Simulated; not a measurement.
# C4F8Rb4, PBE: a self-consistent calculation at fixed positions

Program: an electronic-structure code (development build), plane waves with its own PAW datasets. The cell is a known structure type with other elements put in, at an estimated volume. It was generated, and needn't be a real material.

## Input

Lengths are in Å, energies in eV and positions fractional. Keys for the starting density, mixing and convergence are left out.

```yaml
crystal:
  lattice:
    - [11.668918, 0.0, 0.0]
    - [0.0, 6.507186, 0.0]
    - [0.0, 0.0, 3.744339]
  atoms:
    - { symbol: C, position: [0.44022, 0.0632, 0.0] }
    - { symbol: C, position: [0.55978, 0.9368, 0.0] }
    - { symbol: C, position: [0.94022, 0.4368, 0.0] }
    - { symbol: C, position: [0.05978, 0.5632, 0.0] }
    - { symbol: F, position: [0.45168, 0.2584, 0.0] }
    - { symbol: F, position: [0.54832, 0.7416, 0.0] }
    - { symbol: F, position: [0.95168, 0.2416, 0.0] }
    - { symbol: F, position: [0.04832, 0.7584, 0.0] }
    - { symbol: F, position: [0.34863, 0.97059, 0.0] }
    - { symbol: F, position: [0.65137, 0.02941, 0.0] }
    - { symbol: F, position: [0.84863, 0.52941, 0.0] }
    - { symbol: F, position: [0.15137, 0.47059, 0.0] }
    - { symbol: Rb, position: [0.3472, 0.59303, 0.5] }
    - { symbol: Rb, position: [0.6528, 0.40697, 0.5] }
    - { symbol: Rb, position: [0.8472, 0.90697, 0.5] }
    - { symbol: Rb, position: [0.1528, 0.09303, 0.5] }
kpoints:
  mp_grid: { grid: [2, 3, 5], shift: [0.0, 0.5, 0.5] }
magnetization:
  spin_polarized: false
scf:
  occupations: { method: fermi_dirac }
  lower_state_search: "off"
hamiltonian:
  pseudopotentials: { kind: paw }
  xc: pbe
basis:
  ecutwfc: 420
```

## Result

- Free energy: -20521.8374 eV per cell, -1282.6148 eV per atom (its zero depends on the PAW datasets)
- Energy extrapolated to zero smearing: -20521.7207 eV per cell
- Valence electrons: 108
- k-points at the start of the run: 12
- Spin: not polarised

Electrons near each atom are the smooth valence density's integral over a sphere (radii in Å: C 1.06, F 0.96, Rb 1.40). The spheres may overlap, only waves up to 11 Å⁻¹ are summed, and the values aren't ionic charges.

| Atom | Electrons |
|---|---|
| C 1 | 5.79 |
| C 2 | 5.79 |
| C 3 | 5.79 |
| C 4 | 5.79 |
| F 5 | 6.94 |
| F 6 | 6.94 |
| F 7 | 6.94 |
| F 8 | 6.94 |
| F 9 | 7.00 |
| F 10 | 7.00 |
| F 11 | 7.00 |
| F 12 | 7.00 |
| Rb 13 | 7.48 |
| Rb 14 | 7.48 |
| Rb 15 | 7.48 |
| Rb 16 | 7.48 |

Long-wave Fourier components of the smooth valence density, as its integral over the cell times exp(-iG·r), in electrons:

| h k l | d, Å | Re | Im |
|---|---|---|---|
| 2 0 0 | 5.835 | 13.2 | 0.00 |
| 1 1 0 | 5.683 | -11.8 | 0.00 |
| 1 -1 0 | 5.683 | -11.8 | 0.00 |
| 2 1 0 | 4.344 | 0.65 | 0.00 |
| 2 -1 0 | 4.344 | -0.65 | 0.00 |
| 0 0 1 | 3.744 | 36.0 | 0.00 |
| 3 1 0 | 3.339 | 2.47 | 0.00 |
| 3 -1 0 | 3.339 | 2.47 | 0.00 |
| 0 2 0 | 3.254 | 12.6 | 0.00 |
| 2 0 1 | 3.151 | 23.4 | 0.00 |
| 2 0 -1 | 3.151 | 23.4 | 0.00 |
| 1 2 0 | 3.134 | -8.22 | 0.00 |
| 1 -2 0 | 3.134 | 8.22 | 0.00 |
| 1 1 1 | 3.127 | -27.2 | 0.00 |

This state isn't known to be the ground state.
